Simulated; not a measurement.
# Fe4Cl4, LDA: a self-consistent calculation at fixed positions

Program: an electronic-structure code (development build), plane waves with its own PAW datasets. The cell is a known structure type with other elements put in, at an estimated volume. It was generated, and needn't be a real material.

## Input

Lengths are in Å, energies in eV and positions fractional. Keys for the starting density, mixing and convergence are left out.

```yaml
crystal:
  lattice:
    - [0.0, 8.023592, 0.0]
    - [4.011796, 0.0, 0.0]
    - [2.005898, 2.005898, -4.897913]
  atoms:
    - { symbol: Fe, position: [0.0585, 0.117, 0.766], spin: 4, spin_axis: [-0.58719, -0.38288, 0.71317] }
    - { symbol: Fe, position: [0.5585, 0.117, 0.766], spin: 4, spin_axis: [-0.39246, -0.91498, -0.09376] }
    - { symbol: Fe, position: [0.4415, 0.883, 0.234], spin: 4, spin_axis: [0.28652, -0.75055, 0.59546] }
    - { symbol: Fe, position: [0.9415, 0.883, 0.234], spin: 4, spin_axis: [0.35412, -0.91997, 0.16811] }
    - { symbol: Cl, position: [0.1735, 0.347, 0.306] }
    - { symbol: Cl, position: [0.6735, 0.347, 0.306] }
    - { symbol: Cl, position: [0.3265, 0.653, 0.694] }
    - { symbol: Cl, position: [0.8265, 0.653, 0.694] }
kpoints:
  mp_grid: { grid: [3, 5, 4], shift: [0.0, 0.0, 0.0] }
magnetization:
  noncollinear: true
  spin_orbit: false
scf:
  occupations: { method: fermi_dirac }
hamiltonian:
  pseudopotentials: { kind: paw }
  xc: lda
basis:
  ecutwfc: 420
```

## Result

- Free energy: -21852.0351 eV per cell, -2731.5044 eV per atom (its zero depends on the PAW datasets)
- Energy extrapolated to zero smearing: -21851.8836 eV per cell
- Valence electrons: 92
- k-points at the start of the run: 60
- Spin: spinor wavefunctions
- Total spin moment of the cell: about (0.0, 0.0, 0.0) μB

Electrons near each atom are the smooth valence density's integral over a sphere (radii in Å: Fe 1.40, Cl 1.28). The spheres may overlap, only waves up to 11 Å⁻¹ are summed, and the values aren't ionic charges. The spin moments are the program's own, under a smooth weight round each atom that overlaps its neighbours', so an atom can show some of a neighbour's spin and they needn't add up to the total.

| Atom | Electrons | Spin moment (x, y, z), μB |
|---|---|---|
| Fe 1 | 15.24 | -0.87, 1.28, 2.53 |
| Fe 2 | 15.24 | 0.86, -1.29, -2.53 |
| Fe 3 | 15.24 | 0.87, -1.29, -2.53 |
| Fe 4 | 15.24 | -0.86, 1.28, 2.54 |
| Cl 5 | 6.20 | -0.01, 0.02, 0.04 |
| Cl 6 | 6.20 | 0.01, -0.02, -0.04 |
| Cl 7 | 6.20 | 0.01, -0.02, -0.04 |
| Cl 8 | 6.20 | -0.01, 0.02, 0.04 |

Long-wave Fourier components of the smooth valence density, as its integral over the cell times exp(-iG·r), in electrons:

| h k l | d, Å | Re | Im |
|---|---|---|---|
| 0 0 1 | 4.898 | -1.59 | 0.00 |
| 0 1 0 | 3.712 | 27.3 | 0.00 |
| 0 1 1 | 3.712 | 27.3 | 0.00 |
| 2 0 0 | 3.712 | 27.3 | 0.00 |
| 2 0 1 | 3.712 | 27.3 | 0.00 |
| 2 1 1 | 2.837 | 57.1 | 0.00 |
| 2 -1 0 | 2.837 | 57.1 | 0.00 |
| 0 1 2 | 2.533 | -13.8 | 0.00 |
| 0 1 -1 | 2.533 | -13.8 | 0.00 |
| 2 0 2 | 2.533 | -13.8 | 0.00 |
| 2 0 -1 | 2.533 | -13.8 | 0.00 |
| 2 1 0 | 2.455 | 0.73 | 0.00 |
| 2 1 2 | 2.455 | 0.73 | 0.00 |
| 2 -1 1 | 2.455 | 0.73 | 0.00 |

This state isn't known to be the ground state.
